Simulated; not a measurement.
# YBr6LiCs2, BLYP: a self-consistent calculation at fixed positions

Program: an electronic-structure code (development build), plane waves with its own PAW datasets. The cell is a known structure type with other elements put in, then strained and with its atoms displaced. It was generated, and needn't be a real material.

## Input

Lengths are in Å, energies in eV and positions fractional. Keys for the starting density, mixing and convergence are left out.

```yaml
crystal:
  lattice:
    - [-0.103451, 5.544208, 5.2837]
    - [5.324101, -0.107242, 5.287492]
    - [5.313685, 5.537583, -0.096826]
  atoms:
    - { symbol: "Y", position: [0.975696, 9.4e-05, 0.002666] }
    - { symbol: Br, position: [0.770428, 0.260284, 0.228019] }
    - { symbol: Br, position: [0.268142, 0.754391, 0.235269] }
    - { symbol: Br, position: [0.266052, 0.747685, 0.736963] }
    - { symbol: Br, position: [0.760982, 0.257278, 0.741713] }
    - { symbol: Br, position: [0.248974, 0.250793, 0.772807] }
    - { symbol: Br, position: [0.755908, 0.753612, 0.233556] }
    - { symbol: Li, position: [0.501143, 0.510956, 0.507425] }
    - { symbol: Cs, position: [0.247337, 0.24846, 0.246526] }
    - { symbol: Cs, position: [0.744966, 0.750922, 0.754111] }
kpoints:
  mp_grid: { grid: [3, 3, 3], shift: [0.0, 0.5, 0.5] }
magnetization:
  spin_polarized: false
scf:
  occupations: { method: fermi_dirac }
  lower_state_search: "off"
hamiltonian:
  pseudopotentials: { kind: paw }
  xc: blyp
basis:
  ecutwfc: 420
```

## Result

- Free energy: -32231.7640 eV per cell, -3223.1764 eV per atom (its zero depends on the PAW datasets)
- Energy extrapolated to zero smearing: -32231.7640 eV per cell
- Valence electrons: 74
- k-points at the start of the run: 14
- Spin: not polarised

Electrons near each atom are the smooth valence density's integral over a sphere (radii in Å: Y 1.40, Br 1.40, Li 1.40, Cs 1.40). The spheres may overlap, only waves up to 11 Å⁻¹ are summed, and the values aren't ionic charges.

| Atom | Electrons |
|---|---|
| Y 1 | 8.97 |
| Br 2 | 6.18 |
| Br 3 | 6.12 |
| Br 4 | 6.16 |
| Br 5 | 6.16 |
| Br 6 | 6.15 |
| Br 7 | 6.23 |
| Li 8 | 2.56 |
| Cs 9 | 6.68 |
| Cs 10 | 6.68 |

Long-wave Fourier components of the smooth valence density, as the integral over the cell of the density times exp(-iG·r), in electrons:

| h k l | d, Å | Re | Im |
|---|---|---|---|
| 0 1 0 | 6.312 | 6.00 | 0.16 |
| 1 0 0 | 6.311 | 6.28 | 1.19 |
| 0 0 1 | 6.301 | 8.66 | 0.04 |
| 1 1 1 | 6.151 | 4.62 | 1.39 |
| 1 0 1 | 5.593 | 9.06 | 0.51 |
| 0 1 1 | 5.369 | 9.06 | -1.34 |
| 1 1 0 | 5.333 | 8.82 | -1.80 |
| 1 -1 0 | 3.915 | 9.23 | 2.62 |
| 0 1 -1 | 3.896 | 9.28 | -0.15 |
| 1 1 2 | 3.833 | 8.86 | -0.75 |
| 2 1 1 | 3.824 | 8.83 | 2.65 |
| 1 0 -1 | 3.817 | 9.19 | 1.94 |
| 1 2 1 | 3.751 | 8.86 | 0.91 |
| 1 -1 1 | 3.377 | 4.51 | 0.76 |

This state isn't known to be the ground state.
